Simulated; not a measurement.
# In2Mo4Se8Br2, r2SCAN: a self-consistent calculation at fixed positions

Program: an electronic-structure code (development build), plane waves with its own PAW datasets. The cell is a known structure type with other elements put in, then strained and with its atoms displaced. It was generated, and needn't be a real material.

## Input

Lengths are in Å, energies in eV and positions fractional. Keys for the starting density, mixing and convergence are left out.

```yaml
crystal:
  lattice:
    - [-0.029972, 3.957464, -0.076713]
    - [9.846649, -2.056516, -0.091502]
    - [-4.384791, 2.216149, -9.997217]
  atoms:
    - { symbol: In, position: [0.357449, 0.106542, 0.421174] }
    - { symbol: In, position: [0.650407, 0.875544, 0.552708] }
    - { symbol: Mo, position: [0.018568, 0.326797, 0.219498] }
    - { symbol: Mo, position: [0.965677, 0.671195, 0.760481] }
    - { symbol: Mo, position: [0.307951, 0.68674, 0.096122] }
    - { symbol: Mo, position: [0.6874, 0.317718, 0.919353] }
    - { symbol: Se, position: [0.189967, 0.076076, 0.674517] }
    - { symbol: Se, position: [0.763158, 0.890595, 0.327314] }
    - { symbol: Se, position: [0.703752, 0.501612, 0.137762] }
    - { symbol: Se, position: [0.314541, 0.490292, 0.849519] }
    - { symbol: Se, position: [0.456066, 0.148165, 0.226748] }
    - { symbol: Se, position: [0.544042, 0.885708, 0.792795] }
    - { symbol: Se, position: [0.092079, 0.178272, 0.9782] }
    - { symbol: Se, position: [0.872911, 0.847101, 0.019913] }
    - { symbol: Br, position: [0.873866, 0.310332, 0.549224] }
    - { symbol: Br, position: [0.100041, 0.667467, 0.467544] }
kpoints:
  mp_grid: { grid: [5, 2, 2], shift: [0.0, 0.0, 0.0] }
magnetization:
  spin_polarized: false
scf:
  occupations: { method: gaussian, width: 0.0537 }
  lower_state_search: "off"
hamiltonian:
  pseudopotentials: { kind: paw }
  xc: r2scan
total_charge: 2
basis:
  ecutwfc: 500
```

## Result

- Free energy: -80520.5400 eV per cell, -5032.5338 eV per atom (its zero depends on the PAW datasets)
- Energy extrapolated to zero smearing: -80520.5198 eV per cell
- Valence electrons: 222
- k-points at the start of the run: 12
- Spin: not polarised

Electrons near each atom are the smooth valence density's integral over a sphere (radii in Å: In 1.40, Mo 1.40, Se 1.40, Br 1.40). The spheres may overlap, only waves up to 11 Å⁻¹ are summed, and the values aren't ionic charges.

| Atom | Electrons |
|---|---|
| In 1 | 11.45 |
| In 2 | 11.45 |
| Mo 3 | 12.21 |
| Mo 4 | 11.98 |
| Mo 5 | 12.09 |
| Mo 6 | 12.30 |
| Se 7 | 14.93 |
| Se 8 | 15.02 |
| Se 9 | 15.09 |
| Se 10 | 14.91 |
| Se 11 | 15.14 |
| Se 12 | 14.87 |
| Se 13 | 15.04 |
| Se 14 | 14.82 |
| Br 15 | 6.05 |
| Br 16 | 6.06 |

Long-wave Fourier components of the smooth valence density, as its integral over the cell times exp(-iG·r), in electrons:

| h k l | d, Å | Re | Im |
|---|---|---|---|
| 0 0 1 | 10.010 | 32.3 | -1.37 |
| 0 1 0 | 9.055 | 20.9 | -0.88 |
| 0 1 -1 | 8.581 | -15.9 | -6.13 |
| 0 1 1 | 5.701 | -44.0 | -3.67 |
| 0 1 -2 | 5.351 | -2.96 | -4.77 |
| 0 0 2 | 5.005 | -9.15 | 0.71 |
| 0 2 -1 | 4.904 | -8.04 | -4.29 |
| 0 2 0 | 4.528 | -7.54 | 5.80 |
| 0 2 -2 | 4.290 | -3.40 | 3.55 |
| 1 -1 1 | 3.882 | 2.53 | 5.67 |
| 1 0 0 | 3.826 | -1.10 | 4.97 |
| 0 1 2 | 3.799 | 5.43 | 5.71 |
| 1 0 1 | 3.764 | 22.4 | 5.93 |
| 1 -1 0 | 3.709 | 14.0 | 2.41 |

This state isn't known to be the ground state.
